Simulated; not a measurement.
# H8Na2Ga2, r2SCAN: a self-consistent calculation at fixed positions

Program: an electronic-structure code (development build), plane waves with its own PAW datasets. The cell is strained, with displaced atoms. It was generated, and needn't be a real material.

## Input

Lengths are in Å, energies in eV and positions fractional. Keys for the starting density, mixing and convergence are left out.

```yaml
crystal:
  lattice:
    - [3.459203, 3.147373, -0.04805]
    - [3.422877, -3.107861, -0.093003]
    - [0.141488, -0.049048, -6.830342]
  atoms:
    - { symbol: H, position: [0.140226, 0.17439, 0.732797] }
    - { symbol: H, position: [0.815321, 0.770524, 0.235942] }
    - { symbol: H, position: [0.228856, 0.220999, 0.260225] }
    - { symbol: H, position: [0.773663, 0.800657, 0.74988] }
    - { symbol: H, position: [0.709213, 0.307297, 0.571329] }
    - { symbol: H, position: [0.302786, 0.703211, 0.084955] }
    - { symbol: H, position: [0.305244, 0.712485, 0.444977] }
    - { symbol: H, position: [0.695958, 0.325071, 0.941826] }
    - { symbol: Na, position: [0.352201, 0.649923, 0.772096] }
    - { symbol: Na, position: [0.705884, 0.349359, 0.250845] }
    - { symbol: Ga, position: [0.853552, 0.169509, 0.749164] }
    - { symbol: Ga, position: [0.179893, 0.875072, 0.239522] }
kpoints:
  mp_grid: { grid: [4, 4, 3], shift: [0.0, 0.0, 0.5] }
magnetization:
  spin_polarized: false
scf:
  occupations: { method: fermi_dirac, width: 0.0465 }
  lower_state_search: "off"
hamiltonian:
  pseudopotentials: { kind: paw }
  xc: r2scan
basis:
  ecutwfc: 500
```

## Result

- Free energy: -10685.7950 eV per cell, -890.4829 eV per atom (its zero depends on the PAW datasets)
- Energy extrapolated to zero smearing: -10685.7950 eV per cell
- Valence electrons: 52
- k-points at the start of the run: 26
- Spin: not polarised

Electrons near each atom are the smooth valence density's integral over a sphere (radii in Å: H 0.66, Na 1.40, Ga 1.40). The spheres may overlap, only waves up to 11 Å⁻¹ are summed, and the values aren't ionic charges.

| Atom | Electrons |
|---|---|
| H 1 | 0.83 |
| H 2 | 0.64 |
| H 3 | 0.66 |
| H 4 | 0.65 |
| H 5 | 0.74 |
| H 6 | 0.78 |
| H 7 | 0.67 |
| H 8 | 0.68 |
| Na 9 | 8.25 |
| Na 10 | 8.25 |
| Ga 11 | 12.74 |
| Ga 12 | 12.48 |

Long-wave Fourier components of the smooth valence density, as the integral over the cell of the density times exp(-iG·r), in electrons:

| h k l | d, Å | Re | Im |
|---|---|---|---|
| 0 0 1 | 6.825 | 1.65 | -0.10 |
| 1 0 0 | 4.655 | 4.63 | 0.30 |
| 0 1 0 | 4.600 | 3.81 | -1.60 |
| 0 1 1 | 3.884 | 5.48 | -0.41 |
| 1 0 1 | 3.877 | -6.63 | -1.45 |
| 1 0 -1 | 3.816 | 5.75 | -0.95 |
| 0 1 -1 | 3.748 | -5.90 | 3.35 |
| 1 1 0 | 3.439 | 33.0 | -7.67 |
| 0 0 2 | 3.413 | -33.9 | 0.11 |
| 1 -1 0 | 3.127 | -12.5 | 0.83 |
| 1 1 1 | 3.123 | -2.04 | 1.11 |
| 1 1 -1 | 3.021 | 4.79 | -1.17 |
| 1 -1 -1 | 2.859 | 27.1 | -1.53 |
| 1 -1 1 | 2.827 | -27.6 | 1.83 |

This state isn't known to be the ground state.
